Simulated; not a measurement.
# AlNaS2, r2SCAN: a self-consistent calculation at fixed positions

Program: an electronic-structure code (development build), plane waves with its own PAW datasets. The cell is a known structure type with other elements put in, at an estimated volume. It was generated, and needn't be a real material.

## Input

Lengths are in Å, energies in eV and positions fractional. Keys for the starting density, mixing and convergence are left out.

```yaml
crystal:
  lattice:
    - [1.836003, 3.180046, 0.0]
    - [-1.836003, 3.180046, 0.0]
    - [0.0, -2.120031, 6.401631]
  atoms:
    - { symbol: Al, position: [0.0, 0.0, 0.0] }
    - { symbol: Na, position: [0.5, 0.5, 0.5] }
    - { symbol: S, position: [0.26, 0.26, 0.78] }
    - { symbol: S, position: [0.74, 0.74, 0.22] }
kpoints:
  mp_grid: { grid: [6, 6, 3], shift: [0.5, 0.5, 0.0] }
magnetization:
  spin_polarized: false
scf:
  occupations: { method: cold, width: 0.0633 }
  lower_state_search: "off"
hamiltonian:
  pseudopotentials: { kind: paw }
  xc: r2scan
basis:
  ecutwfc: 500
```

## Result

- Free energy: -3845.9360 eV per cell, -961.4840 eV per atom (its zero depends on the PAW datasets)
- Energy extrapolated to zero smearing: -3845.9360 eV per cell
- Valence electrons: 24
- k-points at the start of the run: 33
- Spin: not polarised

Electrons near each atom are the smooth valence density's integral over a sphere (radii in Å: Al 1.40, Na 1.40, S 1.32). The spheres may overlap, only waves up to 11 Å⁻¹ are summed, and the values aren't ionic charges.

| Atom | Electrons |
|---|---|
| Al 1 | 1.88 |
| Na 2 | 8.35 |
| S 3 | 5.41 |
| S 4 | 5.41 |

Long-wave Fourier components of the smooth valence density, as the integral over the cell of the density times exp(-iG·r), in electrons:

| h k l | d, Å | Re | Im |
|---|---|---|---|
| 0 0 1 | 6.402 | -4.30 | 0.00 |
| 0 0 2 | 3.201 | 1.84 | 0.00 |
| 0 1 0 | 3.137 | -6.65 | 0.00 |
| 1 0 0 | 3.137 | -6.65 | 0.00 |
| 1 1 -1 | 3.137 | -6.65 | 0.00 |
| 1 1 0 | 3.019 | 1.68 | 0.00 |
| 0 1 -1 | 3.019 | 1.68 | 0.00 |
| 1 0 -1 | 3.019 | 1.68 | 0.00 |
| 0 1 1 | 2.651 | 10.5 | 0.00 |
| 1 0 1 | 2.651 | 10.5 | 0.00 |
| 1 1 -2 | 2.651 | 10.5 | 0.00 |
| 0 1 -2 | 2.450 | -7.10 | 0.00 |
| 1 0 -2 | 2.450 | -7.10 | 0.00 |
| 1 1 1 | 2.450 | -7.10 | 0.00 |

This state isn't known to be the ground state.
